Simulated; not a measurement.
# Mg3Sb2, PBE: a self-consistent calculation at fixed positions

Program: an electronic-structure code (development build), plane waves with its own PAW datasets. The cell is strained, with displaced atoms. It was generated, and needn't be a real material.

## Input

Lengths are in Å, energies in eV and positions fractional. Keys for the starting density, mixing and convergence are left out.

```yaml
crystal:
  lattice:
    - [4.637945, 0.005506, -0.004812]
    - [-2.314204, 4.002407, 0.002019]
    - [-0.007607, -0.000706, 7.364991]
  atoms:
    - { symbol: Mg, position: [0.348512, 0.677484, 0.625] }
    - { symbol: Mg, position: [0.674123, 0.337586, 0.369142] }
    - { symbol: Sb, position: [0.339123, 0.664405, 0.237359] }
    - { symbol: Sb, position: [0.673834, 0.343223, 0.765531] }
    - { symbol: Mg, position: [0.011635, 0.009626, 0.998824] }
kpoints:
  mp_grid: { grid: [5, 5, 3], shift: [0.0, 0.0, 0.0] }
magnetization:
  spin_polarized: false
scf:
  occupations: { method: fermi_dirac }
  lower_state_search: "off"
hamiltonian:
  pseudopotentials: { kind: paw }
  xc: pbe
basis:
  ecutwfc: 420
```

## Result

- Free energy: -18742.1782 eV per cell, -3748.4356 eV per atom (its zero depends on the PAW datasets)
- Energy extrapolated to zero smearing: -18742.1707 eV per cell
- Valence electrons: 60
- k-points at the start of the run: 38
- Spin: not polarised

Electrons near each atom are the smooth valence density's integral over a sphere (radii in Å: Mg 1.40, Sb 1.40). The spheres may overlap, only waves up to 11 Å⁻¹ are summed, and the values aren't ionic charges.

| Atom | Electrons |
|---|---|
| Mg 1 | 8.90 |
| Mg 2 | 8.90 |
| Sb 3 | 13.25 |
| Sb 4 | 13.23 |
| Mg 5 | 8.64 |

Long-wave Fourier components of the smooth valence density, as its integral over the cell times exp(-iG·r), in electrons:

| h k l | d, Å | Re | Im |
|---|---|---|---|
| 0 0 1 | 7.365 | -1.20 | -0.18 |
| 1 0 0 | 4.018 | -11.3 | 0.45 |
| 1 -1 0 | 4.010 | -10.3 | 0.26 |
| 0 1 0 | 4.005 | -11.5 | 0.16 |
| 0 0 2 | 3.683 | -13.4 | 0.47 |
| 1 0 -1 | 3.530 | 20.3 | -0.79 |
| 1 0 1 | 3.524 | 3.83 | -0.35 |
| 1 -1 -1 | 3.524 | 3.49 | -0.63 |
| 1 -1 1 | 3.519 | 20.2 | -0.45 |
| 0 1 -1 | 3.519 | 4.02 | -1.21 |
| 0 1 1 | 3.518 | 19.1 | -0.80 |
| 1 0 -2 | 2.717 | 28.7 | -2.10 |
| 1 -1 -2 | 2.715 | 0.27 | 0.52 |
| 1 0 2 | 2.712 | 0.90 | -0.33 |

This state isn't known to be the ground state.
